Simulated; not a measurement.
# S8Ta2B2, BLYP: a self-consistent calculation at fixed positions

Program: an electronic-structure code (development build), plane waves with its own PAW datasets. The cell is a known structure type with other elements put in, then strained and with its atoms displaced. It was generated, and needn't be a real material.

## Input

Lengths are in Å, energies in eV and positions fractional. Keys for the starting density, mixing and convergence are left out.

```yaml
crystal:
  lattice:
    - [-3.895536, 3.901133, 3.388004]
    - [3.966833, -3.937511, 3.509949]
    - [3.94079, 3.982765, -3.429202]
  atoms:
    - { symbol: S, position: [0.491117, 0.323983, 0.175069] }
    - { symbol: S, position: [0.074695, 0.399966, 0.326731] }
    - { symbol: S, position: [0.139802, 0.309554, 0.8189] }
    - { symbol: S, position: [0.077936, 0.740354, 0.672279] }
    - { symbol: S, position: [0.251618, 0.925838, 0.329619] }
    - { symbol: S, position: [0.676303, 0.510928, 0.834121] }
    - { symbol: S, position: [0.604232, 0.924737, 0.669151] }
    - { symbol: S, position: [0.676877, 0.844438, 0.16531] }
    - { symbol: Ta, position: [0.006675, 0.002324, 0.000703] }
    - { symbol: Ta, position: [0.742782, 0.244791, 0.503025] }
    - { symbol: B, position: [0.496379, 0.49798, 0.995932] }
    - { symbol: B, position: [0.252271, 0.753941, 0.502828] }
kpoints:
  mp_grid: { grid: [4, 4, 3], shift: [0.5, 0.0, 0.5] }
magnetization:
  spin_polarized: false
scf:
  occupations: { method: methfessel_paxton, width: 0.0299 }
  lower_state_search: "off"
hamiltonian:
  pseudopotentials: { kind: paw }
  xc: blyp
basis:
  ecutwfc: 420
```

## Result

- Free energy: -27482.9846 eV per cell, -2290.2487 eV per atom (its zero depends on the PAW datasets)
- Energy extrapolated to zero smearing: -27482.9846 eV per cell
- Valence electrons: 80
- k-points at the start of the run: 24
- Spin: not polarised

Electrons near each atom are the smooth valence density's integral over a sphere (radii in Å: S 1.32, Ta 1.40, B 1.15). The spheres may overlap, only waves up to 11 Å⁻¹ are summed, and the values aren't ionic charges.

| Atom | Electrons |
|---|---|
| S 1 | 5.57 |
| S 2 | 5.52 |
| S 3 | 5.57 |
| S 4 | 5.61 |
| S 5 | 5.60 |
| S 6 | 5.64 |
| S 7 | 5.59 |
| S 8 | 5.57 |
| Ta 9 | 10.96 |
| Ta 10 | 10.92 |
| B 11 | 3.69 |
| B 12 | 3.69 |

Long-wave Fourier components of the smooth valence density, as its integral over the cell times exp(-iG·r), in electrons:

| h k l | d, Å | Re | Im |
|---|---|---|---|
| 0 0 1 | 5.615 | -0.06 | 0.30 |
| 1 -1 0 | 5.550 | 0.55 | -0.08 |
| 0 1 0 | 5.251 | 6.55 | -6.11 |
| 0 1 -1 | 5.218 | 5.65 | 5.98 |
| 1 0 0 | 5.163 | 5.90 | 5.61 |
| 1 0 -1 | 5.145 | 6.77 | -6.16 |
| 1 -1 -1 | 3.953 | 27.3 | 0.03 |
| 1 -1 1 | 3.942 | 26.5 | -0.54 |
| 1 1 -1 | 3.448 | -0.35 | -1.40 |
| 0 1 1 | 3.174 | 0.25 | 0.64 |
| 1 -2 0 | 3.163 | 0.16 | -0.15 |
| 1 -2 1 | 3.153 | 0.26 | 0.33 |
| 0 1 -2 | 3.153 | 1.00 | 0.02 |
| 1 0 1 | 3.152 | 0.42 | -0.21 |

This state isn't known to be the ground state.
